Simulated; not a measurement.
# As2Sb2Pb2, a composed functional: a self-consistent calculation at fixed positions

Program: an electronic-structure code (development build), plane waves with its own PAW datasets. The cell is a known structure type with other elements put in, at an estimated volume. It was generated, and needn't be a real material.

## Input

Lengths are in Å, energies in eV and positions fractional. Keys for the starting density, mixing and convergence are left out.

```yaml
crystal:
  lattice:
    - [4.795294, 0.0, 0.0]
    - [0.0, 4.795294, 0.0]
    - [0.0, 0.0, 8.068544]
  atoms:
    - { symbol: As, position: [0.0, 0.5, 0.213] }
    - { symbol: As, position: [0.5, 0.0, 0.787] }
    - { symbol: Sb, position: [0.0, 0.0, 0.0] }
    - { symbol: Sb, position: [0.5, 0.5, 0.0] }
    - { symbol: Pb, position: [0.0, 0.5, 0.64] }
    - { symbol: Pb, position: [0.5, 0.0, 0.36] }
kpoints:
  mp_grid: { grid: [4, 4, 3], shift: [0.5, 0.5, 0.5] }
magnetization:
  spin_polarized: false
scf:
  occupations: { method: gaussian, width: 0.2201 }
  lower_state_search: "off"
hamiltonian:
  pseudopotentials: { kind: paw }
  xc: { exchange: { rpw86: 0.81, pbe: 0.19 }, correlation: pbe }
basis:
  ecutwfc: 420
```

## Result

- Free energy: -46762.5907 eV per cell, -7793.7651 eV per atom (its zero depends on the PAW datasets)
- Energy extrapolated to zero smearing: -46762.5284 eV per cell
- Valence electrons: 88
- k-points at the start of the run: 6
- Spin: not polarised

Electrons near each atom are the smooth valence density's integral over a sphere (radii in Å: As 1.40, Sb 1.40, Pb 1.40). The spheres may overlap, only waves up to 11 Å⁻¹ are summed, and the values aren't ionic charges.

| Atom | Electrons |
|---|---|
| As 1 | 13.80 |
| As 2 | 13.80 |
| Sb 3 | 12.98 |
| Sb 4 | 12.98 |
| Pb 5 | 11.83 |
| Pb 6 | 11.83 |

Long-wave Fourier components of the smooth valence density, as its integral over the cell times exp(-iG·r), in electrons:

| h k l | d, Å | Re | Im |
|---|---|---|---|
| 0 0 1 | 8.069 | 17.8 | 0.00 |
| 0 1 1 | 4.122 | 0.00 | 8.23 |
| 0 1 -1 | 4.122 | 0.00 | -8.23 |
| 1 0 1 | 4.122 | 0.00 | -8.23 |
| 1 0 -1 | 4.122 | 0.00 | 8.23 |
| 0 0 2 | 4.034 | -2.96 | 0.00 |
| 1 1 0 | 3.391 | -18.8 | 0.00 |
| 1 -1 0 | 3.391 | -18.8 | 0.00 |
| 1 1 1 | 3.126 | 23.4 | 0.00 |
| 1 1 -1 | 3.126 | 23.4 | 0.00 |
| 1 -1 1 | 3.126 | 23.4 | 0.00 |
| 1 -1 -1 | 3.126 | 23.4 | 0.00 |
| 0 1 2 | 3.087 | 0.00 | 24.2 |
| 0 1 -2 | 3.087 | 0.00 | -24.2 |

This state isn't known to be the ground state.
